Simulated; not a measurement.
# Cd2In3S8, r2SCAN: a self-consistent calculation at fixed positions

Program: an electronic-structure code (development build), plane waves with its own PAW datasets. The cell is a crystal's, with a point defect. It was generated, and needn't be a real material.

## Input

Lengths are in Å, energies in eV and positions fractional. Keys for the starting density, mixing and convergence are left out.

```yaml
crystal:
  lattice:
    - [-0.001364, 5.226571, 5.225023]
    - [5.281018, 0.005718, 5.217941]
    - [5.357659, 5.296131, -0.070923]
  atoms:
    - { symbol: Cd, position: [0.991378, 0.014396, 0.008979] }
    - { symbol: Cd, position: [0.235024, 0.255102, 0.245217] }
    - { symbol: In, position: [0.133992, 0.630584, 0.632538] }
    - { symbol: In, position: [0.617481, 0.628528, 0.148952] }
    - { symbol: In, position: [0.629668, 0.120776, 0.627783] }
    - { symbol: S, position: [0.385666, 0.374248, 0.393251] }
    - { symbol: S, position: [0.403428, 0.873798, 0.857581] }
    - { symbol: S, position: [0.391266, 0.388441, 0.834123] }
    - { symbol: S, position: [0.860623, 0.400778, 0.865871] }
    - { symbol: S, position: [0.854999, 0.379709, 0.37889] }
    - { symbol: S, position: [0.849274, 0.876526, 0.852734] }
    - { symbol: S, position: [0.361333, 0.853725, 0.393133] }
    - { symbol: S, position: [0.85728, 0.84987, 0.400802] }
kpoints:
  mp_grid: { grid: [3, 3, 3], shift: [0.0, 0.0, 0.0] }
magnetization:
  spin_polarized: false
scf:
  occupations: { method: fermi_dirac }
  lower_state_search: "off"
hamiltonian:
  pseudopotentials: { kind: paw }
  xc: r2scan
basis:
  ecutwfc: 500
```

## Result

- Free energy: -40622.5524 eV per cell, -3124.8117 eV per atom (its zero depends on the PAW datasets)
- Energy extrapolated to zero smearing: -40622.3896 eV per cell
- Valence electrons: 127
- k-points at the start of the run: 14
- Spin: not polarised

Electrons near each atom are the smooth valence density's integral over a sphere (radii in Å: Cd 1.40, In 1.40, S 1.32). The spheres may overlap, only waves up to 11 Å⁻¹ are summed, and the values aren't ionic charges.

| Atom | Electrons |
|---|---|
| Cd 1 | 18.85 |
| Cd 2 | 18.88 |
| In 3 | 11.58 |
| In 4 | 11.48 |
| In 5 | 11.64 |
| S 6 | 5.41 |
| S 7 | 5.25 |
| S 8 | 5.33 |
| S 9 | 5.25 |
| S 10 | 5.41 |
| S 11 | 5.50 |
| S 12 | 5.41 |
| S 13 | 5.22 |

Long-wave Fourier components of the smooth valence density, as its integral over the cell times exp(-iG·r), in electrons:

| h k l | d, Å | Re | Im |
|---|---|---|---|
| 0 0 1 | 6.178 | 6.26 | -8.27 |
| 1 0 0 | 6.071 | 8.43 | -6.96 |
| 1 1 1 | 6.069 | -11.5 | -7.36 |
| 0 1 0 | 6.061 | 8.04 | -9.04 |
| 0 1 1 | 5.319 | 0.67 | 7.77 |
| 1 0 1 | 5.258 | 1.36 | 7.83 |
| 1 1 0 | 5.256 | 0.84 | 8.50 |
| 1 0 -1 | 3.766 | 22.2 | 2.77 |
| 1 1 2 | 3.766 | 39.7 | -0.96 |
| 0 1 -1 | 3.740 | 22.1 | -3.41 |
| 1 -1 0 | 3.713 | 21.4 | 4.92 |
| 1 2 1 | 3.712 | 38.6 | -4.52 |
| 2 1 1 | 3.695 | 39.1 | 3.83 |
| 0 1 2 | 3.230 | 20.7 | 13.8 |

This state isn't known to be the ground state.
